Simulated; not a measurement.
# PuB2, a composed functional: a self-consistent calculation at fixed positions

Program: an electronic-structure code (development build), plane waves with its own PAW datasets. The cell matches entry 2310089 of the Crystallography Open Database, at 1.036 times its volume per atom.

## Input

Lengths are in Å, energies in eV and positions fractional. Keys for the starting density, mixing and convergence are left out.

```yaml
crystal:
  lattice:
    - [1.608732, 2.786405, 0.0]
    - [-1.608732, 2.786405, 0.0]
    - [0.0, 0.0, 3.945947]
  atoms:
    - { symbol: Pu, position: [0.0, 0.0, 0.0] }
    - { symbol: B, position: [0.3333, 0.3334, 0.5] }
    - { symbol: B, position: [0.6666, 0.6667, 0.5] }
kpoints:
  mp_grid: { grid: [4, 4, 3], shift: [0, 0, 0] }
magnetization:
  spin_polarized: false
scf:
  occupations: { method: fermi_dirac, width: 0.0674 }
hamiltonian:
  pseudopotentials: { kind: paw }
  xc:
    exchange: hjs_pbesol
    correlation: pbesol
    exx: { coeff: 0.301, omega: 0.253 }
basis:
  ecutwfc: 420
```

## Result

The hybrid ran on the mesh above. Its free energy and density were then corrected to a 6×6×5 mesh, by adding the change that a PBEsol run showed between the two meshes.

- Free energy: -15242.1591 eV per cell, -5080.7197 eV per atom (its zero depends on the PAW datasets)
- Valence electrons: 22
- Spin: not polarised

Electrons near each atom are the smooth valence density's integral over a sphere (radii in Å: Pu 1.40, B 1.15). The spheres may overlap, only waves up to 11 Å⁻¹ are summed, and the values aren't ionic charges.

| Atom | Electrons |
|---|---|
| Pu 1 | 13.37 |
| B 2 | 3.10 |
| B 3 | 3.10 |

Long-wave Fourier components of the smooth valence density, as the integral over the cell of the density times exp(-iG·r), in electrons:

| h k l | d, Å | Re | Im |
|---|---|---|---|
| 0 0 1 | 3.946 | 6.05 | 0.00 |
| 1 0 0 | 2.786 | 5.22 | 0.00 |
| 0 1 0 | 2.786 | 5.23 | 0.00 |
| 1 1 0 | 2.786 | 5.23 | 0.00 |
| 0 1 1 | 2.276 | 5.28 | 0.00 |
| 0 1 -1 | 2.276 | 5.29 | 0.00 |
| 1 0 1 | 2.276 | 5.29 | 0.00 |
| 1 0 -1 | 2.276 | 5.25 | 0.00 |
| 1 1 1 | 2.276 | 5.30 | 0.00 |
| 1 1 -1 | 2.276 | 5.30 | 0.00 |
| 0 0 2 | 1.973 | 4.06 | 0.00 |
| 1 0 2 | 1.610 | 1.40 | 0.00 |
| 1 0 -2 | 1.610 | 1.36 | 0.00 |
| 0 1 2 | 1.610 | 1.37 | 0.00 |

A later search on this cell and these settings reached a lower state, so the state above isn't the ground state.
